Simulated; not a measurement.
# Ni2Na4O4, PBE +U: a self-consistent calculation at fixed positions

Program: an electronic-structure code (development build), plane waves with its own PAW datasets. The cell matches entry 1528248 of the Crystallography Open Database, at 1.000 times its volume per atom.

## Input

Lengths are in Å, energies in eV and positions fractional. Keys for the starting density, mixing and convergence are left out.

```yaml
crystal:
  lattice:
    - [1.4100854, 5.07030707, 0.0]
    - [1.4100854, -5.07030707, 0.0]
    - [0.0, 0.0, -8.28050149]
  atoms:
    - { symbol: Ni, position: [0.1219, 0.8781, 0.0] }
    - { symbol: Ni, position: [0.8781, 0.1219, 0.5] }
    - { symbol: Na, position: [0.3944, 0.6056, 0.1526] }
    - { symbol: Na, position: [0.6056, 0.3944, 0.6526] }
    - { symbol: Na, position: [0.1479, 0.8521, 0.3306] }
    - { symbol: Na, position: [0.8521, 0.1479, 0.8306] }
    - { symbol: O, position: [0.4799, 0.5201, 0.4099] }
    - { symbol: O, position: [0.5201, 0.4799, 0.9099] }
    - { symbol: O, position: [0.2795, 0.7205, 0.5922] }
    - { symbol: O, position: [0.7205, 0.2795, 0.0922] }
kpoints:
  mp_grid: { grid: [7, 7, 2], shift: [0.0, 0.0, 0.5] }
magnetization:
  spin_polarized: true
scf:
  occupations: { method: gaussian, width: 0.0126 }
hamiltonian:
  pseudopotentials: { kind: paw }
  xc: pbe
  hubbard:
    projectors: all-electron-ortho-atomic
    sites: [{ species: Ni, l: d, u_eff: 5.2 }]
basis:
  ecutwfc: 420
```

## Result

- Free energy: -19893.1707 eV per cell, -1989.3171 eV per atom (its zero depends on the PAW datasets)
- Energy extrapolated to zero smearing: -19893.1707 eV per cell
- Valence electrons: 96
- k-points at the start of the run: 16
- Spin: collinear, with every site's spin moment under 0.01 μB

Electrons near each atom are the smooth valence density's integral over a sphere (radii in Å: Ni 1.38, Na 1.40, O 0.95). The spheres may overlap, only waves up to 11 Å⁻¹ are summed, and the values aren't ionic charges.

| Atom | Electrons |
|---|---|
| Ni 1 | 18.44 |
| Ni 2 | 18.44 |
| Na 3 | 8.50 |
| Na 4 | 8.50 |
| Na 5 | 8.45 |
| Na 6 | 8.45 |
| O 7 | 5.68 |
| O 8 | 5.68 |
| O 9 | 5.68 |
| O 10 | 5.68 |

Long-wave Fourier components of the smooth valence density, as its integral over the cell times exp(-iG·r), in electrons:

| h k l | d, Å | Re | Im |
|---|---|---|---|
| 1 -1 0 | 5.070 | 1.01 | 0.00 |
| 1 -1 1 | 4.324 | -1.38 | -20.9 |
| 1 -1 -1 | 4.324 | 1.38 | -20.9 |
| 0 0 2 | 4.140 | 26.3 | -1.48 |
| 1 -1 2 | 3.207 | 2.38 | 9.93 |
| 1 -1 -2 | 3.207 | 2.38 | -9.93 |
| 0 1 0 | 2.717 | 6.25 | 0.00 |
| 1 0 0 | 2.717 | 6.25 | 0.00 |
| 0 1 1 | 2.582 | 11.2 | 9.54 |
| 0 1 -1 | 2.582 | -11.2 | 9.54 |
| 1 0 1 | 2.582 | -11.2 | -9.54 |
| 1 0 -1 | 2.582 | 11.2 | -9.54 |
| 2 -2 0 | 2.535 | -33.1 | 0.00 |
| 1 -1 3 | 2.424 | 2.86 | -46.0 |

This state isn't known to be the ground state.
